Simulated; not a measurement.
# Si2Ni2Pr, PBE: a self-consistent calculation at fixed positions

Program: an electronic-structure code (development build), plane waves with its own PAW datasets. The cell matches entry 1526935 of the Crystallography Open Database, at 1.016 times its volume per atom.

## Input

Lengths are in Å, energies in eV and positions fractional. Keys for the starting density, mixing and convergence are left out.

```yaml
crystal:
  lattice:
    - [0.0, 4.068618, 0.0]
    - [4.068618, 0.0, 0.0]
    - [2.034309, 2.034309, -4.83871]
  atoms:
    - { symbol: Si, position: [0.3708, 0.3708, 0.2584] }
    - { symbol: Si, position: [0.6292, 0.6292, 0.7416] }
    - { symbol: Ni, position: [0.25, 0.75, 0.5] }
    - { symbol: Ni, position: [0.75, 0.25, 0.5] }
    - { symbol: Pr, position: [0.0, 0.0, 0.0] }
kpoints:
  mp_grid: { grid: [5, 5, 4], shift: [0.5, 0.5, 0.0] }
magnetization:
  spin_polarized: false
scf:
  occupations: { method: fermi_dirac }
  lower_state_search: "off"
hamiltonian:
  pseudopotentials: { kind: paw }
  xc: pbe
basis:
  ecutwfc: 420
```

## Result

- Free energy: -19889.2485 eV per cell, -3977.8497 eV per atom (its zero depends on the PAW datasets)
- Energy extrapolated to zero smearing: -19889.0236 eV per cell
- Valence electrons: 57
- k-points at the start of the run: 33
- Spin: not polarised

Electrons near each atom are the smooth valence density's integral over a sphere (radii in Å: Si 1.40, Ni 1.38, Pr 1.40). The spheres may overlap, only waves up to 11 Å⁻¹ are summed, and the values aren't ionic charges.

| Atom | Electrons |
|---|---|
| Si 1 | 3.59 |
| Si 2 | 3.59 |
| Ni 3 | 17.88 |
| Ni 4 | 17.88 |
| Pr 5 | 10.44 |

Long-wave Fourier components of the smooth valence density, as its integral over the cell times exp(-iG·r), in electrons:

| h k l | d, Å | Re | Im |
|---|---|---|---|
| 0 0 1 | 4.839 | -23.2 | 0.00 |
| 0 1 0 | 3.751 | 4.85 | 0.00 |
| 0 1 1 | 3.751 | 4.85 | 0.00 |
| 1 0 0 | 3.751 | 4.85 | 0.00 |
| 1 0 1 | 3.751 | 4.85 | 0.00 |
| 1 1 1 | 2.877 | -19.7 | 0.00 |
| 1 -1 0 | 2.877 | -19.7 | 0.00 |
| 0 1 2 | 2.528 | 5.03 | 0.00 |
| 0 1 -1 | 2.528 | 5.03 | 0.00 |
| 1 0 2 | 2.528 | 5.03 | 0.00 |
| 1 0 -1 | 2.528 | 5.03 | 0.00 |
| 1 1 0 | 2.473 | 28.3 | 0.00 |
| 1 1 2 | 2.473 | 28.3 | 0.00 |
| 1 -1 1 | 2.473 | 28.3 | 0.00 |

This state isn't known to be the ground state.
